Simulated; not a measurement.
# Ag2Hf2La, a composed functional: a self-consistent calculation at fixed positions

Program: an electronic-structure code (development build), plane waves with its own PAW datasets. The cell is a known structure type with other elements put in, at an estimated volume. It was generated, and needn't be a real material.

## Input

Lengths are in Å, energies in eV and positions fractional. Keys for the starting density, mixing and convergence are left out.

```yaml
crystal:
  lattice:
    - [0.0, 4.483488, 0.0]
    - [4.483488, 0.0, 0.0]
    - [2.241744, 2.241744, -5.553471]
  atoms:
    - { symbol: Ag, position: [0.75, 0.25, 0.5] }
    - { symbol: Ag, position: [0.25, 0.75, 0.5] }
    - { symbol: Hf, position: [0.378, 0.378, 0.244] }
    - { symbol: Hf, position: [0.622, 0.622, 0.756] }
    - { symbol: La, position: [0.0, 0.0, 0.0] }
kpoints:
  mp_grid: { grid: [3, 3, 2], shift: [0, 0, 0] }
magnetization:
  spin_polarized: false
scf:
  occupations: { method: fermi_dirac }
hamiltonian:
  pseudopotentials: { kind: paw }
  xc:
    exchange: pbe
    correlation: pbe
    exx: { coeff: 0.277, omega: 0.299 }
basis:
  ecutwfc: 420
```

## Result

The hybrid ran on the mesh above. Its free energy and density were then corrected to a 4×4×3 mesh, by adding the change that a PBE run showed between the two meshes.

- Free energy: -52884.0998 eV per cell, -10576.8200 eV per atom (its zero depends on the PAW datasets)
- Valence electrons: 101
- k-points at the start of the run: 8
- Spin: not polarised

Electrons near each atom are the smooth valence density's integral over a sphere (radii in Å: Ag 1.40, Hf 1.40, La 1.40). The spheres may overlap, only waves up to 11 Å⁻¹ are summed, and the values aren't ionic charges.

| Atom | Electrons |
|---|---|
| Ag 1 | 18.45 |
| Ag 2 | 18.45 |
| Hf 3 | 24.09 |
| Hf 4 | 24.09 |
| La 5 | 8.21 |

Long-wave Fourier components of the smooth valence density, as its integral over the cell times exp(-iG·r), in electrons:

| h k l | d, Å | Re | Im |
|---|---|---|---|
| 0 0 1 | 5.553 | -23.7 | 0.00 |
| 0 1 0 | 4.157 | -23.6 | 0.00 |
| 0 1 1 | 4.157 | -23.5 | 0.00 |
| 1 0 0 | 4.157 | -23.6 | 0.00 |
| 1 0 1 | 4.157 | -23.5 | 0.00 |
| 1 1 1 | 3.170 | 13.9 | 0.00 |
| 1 -1 0 | 3.170 | 13.9 | 0.00 |
| 0 1 2 | 2.855 | 25.8 | 0.00 |
| 0 1 -1 | 2.855 | 25.8 | 0.00 |
| 1 0 2 | 2.855 | 25.8 | 0.00 |
| 1 0 -1 | 2.855 | 25.8 | 0.00 |
| 0 0 2 | 2.777 | -5.17 | 0.00 |
| 1 1 0 | 2.753 | 28.1 | 0.00 |
| 1 1 2 | 2.753 | 28.1 | 0.00 |

This state isn't known to be the ground state.
